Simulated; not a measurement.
# O3Pd2Co2La2, a composed functional: a self-consistent calculation at fixed positions

Program: an electronic-structure code (development build), plane waves with its own PAW datasets. The cell is a known structure type with other elements put in, at an estimated volume. It was generated, and needn't be a real material.

## Input

Lengths are in Å, energies in eV and positions fractional. Keys for the starting density, mixing and convergence are left out.

```yaml
crystal:
  lattice:
    - [0.0, 3.83516442, 0.0]
    - [3.83522092, 0.0, 0.0]
    - [1.91761095, 1.91758221, -8.67888742]
  atoms:
    - { symbol: O, position: [0.25, 0.75, 0.5] }
    - { symbol: O, position: [0.75, 0.25, 0.5] }
    - { symbol: O, position: [0.5, 0.5, 0.0] }
    - { symbol: Pd, position: [0.09533, 0.09533, 0.80934] }
    - { symbol: Pd, position: [0.90467, 0.90467, 0.19066] }
    - { symbol: Co, position: [0.0, 0.5, 0.0] }
    - { symbol: Co, position: [0.5, 0.0, 0.0] }
    - { symbol: La, position: [0.6837, 0.6837, 0.6326] }
    - { symbol: La, position: [0.3163, 0.3163, 0.3674] }
kpoints:
  mp_grid: { grid: [5, 5, 2], shift: [0.0, 0.0, 0.5] }
magnetization:
  spin_polarized: false
scf:
  occupations: { method: fermi_dirac }
  lower_state_search: "off"
hamiltonian:
  pseudopotentials: { kind: paw }
  xc: { exchange: { b88: 0.83, rpw86: 0.17 }, correlation: lyp }
basis:
  ecutwfc: 420
```

## Result

- Free energy: -38522.8804 eV per cell, -4280.3200 eV per atom (its zero depends on the PAW datasets)
- Energy extrapolated to zero smearing: -38522.7238 eV per cell
- Valence electrons: 110
- k-points at the start of the run: 25
- Spin: not polarised

Electrons near each atom are the smooth valence density's integral over a sphere (radii in Å: O 0.95, Pd 1.40, Co 1.39, La 1.40). The spheres may overlap, only waves up to 11 Å⁻¹ are summed, and the values aren't ionic charges.

| Atom | Electrons |
|---|---|
| O 1 | 5.86 |
| O 2 | 5.86 |
| O 3 | 5.73 |
| Pd 4 | 17.50 |
| Pd 5 | 17.50 |
| Co 6 | 17.13 |
| Co 7 | 17.13 |
| La 8 | 8.59 |
| La 9 | 8.59 |

Long-wave Fourier components of the smooth valence density, as its integral over the cell times exp(-iG·r), in electrons:

| h k l | d, Å | Re | Im |
|---|---|---|---|
| 0 0 1 | 8.679 | 26.3 | 0.00 |
| 0 0 2 | 4.339 | 22.3 | 0.00 |
| 0 1 0 | 3.745 | 13.0 | 0.00 |
| 0 1 1 | 3.745 | 13.0 | 0.00 |
| 1 0 0 | 3.745 | 13.0 | 0.00 |
| 1 0 1 | 3.745 | 13.0 | 0.00 |
| 0 1 2 | 3.197 | -1.41 | 0.00 |
| 0 1 -1 | 3.197 | -1.41 | 0.00 |
| 1 0 2 | 3.197 | -1.41 | 0.00 |
| 1 0 -1 | 3.197 | -1.41 | 0.00 |
| 0 0 3 | 2.893 | 5.62 | 0.00 |
| 1 1 1 | 2.712 | -0.05 | 0.00 |
| 1 -1 0 | 2.712 | -0.05 | 0.00 |
| 1 1 0 | 2.588 | -7.71 | 0.00 |

This state isn't known to be the ground state.
